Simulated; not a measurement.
# PbNBi3, revPBE: a self-consistent calculation at fixed positions

Program: an electronic-structure code (development build), plane waves with its own PAW datasets. The cell is a known structure type with other elements put in, at an estimated volume, with no exact symmetry. It was generated, and needn't be a real material.

## Input

Lengths are in Å, energies in eV and positions fractional. Keys for the starting density, mixing and convergence are left out.

```yaml
crystal:
  lattice:
    - [5.26116812, -0.11139628, 0.03877508]
    - [-0.11139628, 5.3069946, 0.04070059]
    - [0.03877508, 0.04070059, 5.39365972]
  atoms:
    - { symbol: Pb, position: [0.510168, 0.511248, 0.528483] }
    - { symbol: "N", position: [0.039115, 0.016588, 0.986024] }
    - { symbol: Bi, position: [0.007713, 0.493887, 0.510393] }
    - { symbol: Bi, position: [0.547274, 0.009605, 0.532262] }
    - { symbol: Bi, position: [0.476075, 0.501724, 0.991024] }
kpoints:
  mp_grid: { grid: [4, 4, 4], shift: [0.0, 0.5, 0.0] }
magnetization:
  spin_polarized: false
scf:
  occupations: { method: gaussian, width: 0.1262 }
  lower_state_search: "off"
hamiltonian:
  pseudopotentials: { kind: paw }
  xc: revpbe
basis:
  ecutwfc: 420
```

## Result

- Free energy: -49512.5873 eV per cell, -9902.5175 eV per atom (its zero depends on the PAW datasets)
- Energy extrapolated to zero smearing: -49512.5653 eV per cell
- Valence electrons: 64
- k-points at the start of the run: 32
- Spin: not polarised

Electrons near each atom are the smooth valence density's integral over a sphere (radii in Å: Pb 1.40, N 1.02, Bi 1.40). The spheres may overlap, only waves up to 11 Å⁻¹ are summed, and the values aren't ionic charges.

| Atom | Electrons |
|---|---|
| Pb 1 | 12.72 |
| N 2 | 4.14 |
| Bi 3 | 12.92 |
| Bi 4 | 12.90 |
| Bi 5 | 12.89 |

Long-wave Fourier components of the smooth valence density, as its integral over the cell times exp(-iG·r), in electrons:

| h k l | d, Å | Re | Im |
|---|---|---|---|
| 0 0 1 | 5.393 | -18.1 | 6.24 |
| 0 1 0 | 5.303 | -18.4 | -0.74 |
| 1 0 0 | 5.257 | -17.7 | 0.72 |
| 1 -1 0 | 3.815 | 3.54 | 4.22 |
| 0 1 1 | 3.811 | 3.48 | -0.50 |
| 1 0 1 | 3.793 | 2.18 | -8.41 |
| 0 1 -1 | 3.752 | 3.35 | 0.53 |
| 1 0 -1 | 3.736 | 3.12 | -2.20 |
| 1 1 0 | 3.657 | 3.56 | 2.20 |
| 1 -1 -1 | 3.115 | 20.0 | -1.80 |
| 1 -1 1 | 3.114 | 19.1 | -1.81 |
| 1 1 1 | 3.057 | 18.6 | -1.81 |
| 1 1 -1 | 2.997 | 18.9 | -1.83 |
| 0 0 2 | 2.696 | 29.3 | -4.69 |

This state isn't known to be the ground state.
